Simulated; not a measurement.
# Cl6Tl2Re2, a composed functional: a self-consistent calculation at fixed positions

Program: an electronic-structure code (development build), plane waves with its own PAW datasets. The cell is disordered. It was generated, and needn't be a real material.

## Input

Lengths are in Å, energies in eV and positions fractional. Keys for the starting density, mixing and convergence are left out.

```yaml
crystal:
  lattice:
    - [6.553102, 0.806168, -0.213993]
    - [0.919578, 7.131357, -1.548664]
    - [-1.462576, -1.467282, 6.274995]
  atoms:
    - { symbol: Cl, position: [0.361087, 0.445434, 0.523911] }
    - { symbol: Cl, position: [0.684922, 0.670078, 0.683079] }
    - { symbol: Tl, position: [0.924146, 0.650463, 0.337825] }
    - { symbol: Tl, position: [0.263884, 0.27157, 0.821844] }
    - { symbol: Cl, position: [0.496378, 0.923102, 0.45491] }
    - { symbol: Cl, position: [0.480213, 0.659976, 0.999183] }
    - { symbol: Cl, position: [0.183414, 0.128289, 0.158445] }
    - { symbol: Cl, position: [0.052051, 0.75647, 0.997932] }
    - { symbol: Re, position: [0.776789, 0.245022, 0.837474] }
    - { symbol: Re, position: [0.748993, 0.128982, 0.272167] }
kpoints:
  mp_grid: { grid: [3, 3, 3], shift: [0.0, 0.5, 0.5] }
magnetization:
  spin_polarized: false
scf:
  occupations: { method: fermi_dirac }
  lower_state_search: "off"
hamiltonian:
  pseudopotentials: { kind: paw }
  xc:
    exchange: { pbe: { weight: 1.0, kappa: 0.899, mu: 0.2557 } }
    correlation: lda
basis:
  ecutwfc: 420
```

## Result

- Free energy: -51857.0915 eV per cell, -5185.7092 eV per atom (its zero depends on the PAW datasets)
- Energy extrapolated to zero smearing: -51856.7590 eV per cell
- Valence electrons: 98
- k-points at the start of the run: 14
- Spin: not polarised

Electrons near each atom are the smooth valence density's integral over a sphere (radii in Å: Cl 1.28, Tl 1.40, Re 1.40). The spheres may overlap, only waves up to 11 Å⁻¹ are summed, and the values aren't ionic charges.

| Atom | Electrons |
|---|---|
| Cl 1 | 6.13 |
| Cl 2 | 6.11 |
| Tl 3 | 11.15 |
| Tl 4 | 11.15 |
| Cl 5 | 6.12 |
| Cl 6 | 6.13 |
| Cl 7 | 6.11 |
| Cl 8 | 6.12 |
| Re 9 | 12.93 |
| Re 10 | 12.88 |

Long-wave Fourier components of the smooth valence density, as its integral over the cell times exp(-iG·r), in electrons:

| h k l | d, Å | Re | Im |
|---|---|---|---|
| 0 1 0 | 6.523 | -0.78 | -11.3 |
| 1 0 0 | 6.278 | 0.71 | 12.1 |
| 0 0 1 | 5.814 | 4.92 | -1.37 |
| 0 1 -1 | 5.599 | -8.54 | 3.66 |
| 1 1 -1 | 5.027 | 4.35 | -6.62 |
| 1 1 0 | 4.896 | -1.47 | 7.08 |
| 1 0 -1 | 4.745 | 0.12 | 4.04 |
| 1 -1 0 | 4.225 | -0.44 | 3.24 |
| 1 0 1 | 3.907 | 11.2 | -12.7 |
| 0 1 1 | 3.670 | 10.9 | -16.3 |
| 1 -1 1 | 3.652 | -1.68 | 8.97 |
| 0 2 -1 | 3.509 | -0.88 | 10.1 |
| 1 2 -1 | 3.498 | 1.60 | 16.2 |
| 0 2 0 | 3.262 | -21.6 | -19.4 |

This state isn't known to be the ground state.
